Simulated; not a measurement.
# CoCr, PBE: a self-consistent calculation at fixed positions

Program: an electronic-structure code (development build), plane waves with its own PAW datasets. The cell is a known structure type with other elements put in, at an estimated volume. It was generated, and needn't be a real material.

## Input

Lengths are in Å, energies in eV and positions fractional. Keys for the starting density, mixing and convergence are left out.

```yaml
crystal:
  lattice:
    - [2.46294499, 0.0, 0.0]
    - [-1.23147249, 2.13297293, 0.0]
    - [0.0, 0.0, 3.98997088]
  atoms:
    - { symbol: Co, position: [0.333333333, 0.666666667, 0.25], spin: 2.84, spin_axis: [-0.73339, 0.53356, 0.42124] }
    - { symbol: Cr, position: [0.666666667, 0.333333333, 0.75], spin: 2.84, spin_axis: [0.73012, -0.38125, 0.56708] }
kpoints:
  mp_grid: { grid: [8, 8, 5], shift: [0.0, 0.0, 0.0] }
magnetization:
  noncollinear: true
  spin_orbit: false
scf:
  occupations: { method: fermi_dirac }
hamiltonian:
  pseudopotentials: { kind: paw }
  xc: pbe
basis:
  ecutwfc: 420
```

## Result

The moments were held by a constraint that the input above leaves out: spin_locking {"lock_directions": true}.

- Free energy: -8503.6886 eV per cell, -4251.8443 eV per atom (its zero depends on the PAW datasets)
- Energy extrapolated to zero smearing: -8503.6458 eV per cell
- Valence electrons: 31
- k-points at the start of the run: 30
- Spin: spinor wavefunctions, with every site's spin moment under 0.01 μB

Electrons near each atom are the smooth valence density's integral over a sphere (radii in Å: Co 1.39, Cr 1.40). The spheres may overlap, only waves up to 11 Å⁻¹ are summed, and the values aren't ionic charges.

| Atom | Electrons |
|---|---|
| Co 1 | 17.31 |
| Cr 2 | 14.22 |

Long-wave Fourier components of the smooth valence density, as its integral over the cell times exp(-iG·r), in electrons:

| h k l | d, Å | Re | Im |
|---|---|---|---|
| 0 0 1 | 3.990 | 0.00 | -3.19 |
| 0 1 0 | 2.133 | -8.53 | 2.65 |
| 1 -1 0 | 2.133 | -8.53 | 2.65 |
| 1 0 0 | 2.133 | -8.53 | -2.65 |
| 0 0 2 | 1.995 | -16.0 | 0.00 |
| 0 1 1 | 1.881 | 13.1 | 1.46 |
| 0 1 -1 | 1.881 | -13.1 | -1.46 |
| 1 -1 1 | 1.881 | 13.1 | 1.46 |
| 1 -1 -1 | 1.881 | -13.1 | -1.46 |
| 1 0 1 | 1.881 | -13.1 | 1.46 |
| 1 0 -1 | 1.881 | 13.1 | -1.46 |
| 0 1 2 | 1.457 | 5.52 | -2.19 |
| 0 1 -2 | 1.457 | 5.52 | -2.19 |
| 1 -1 2 | 1.457 | 5.52 | -2.19 |
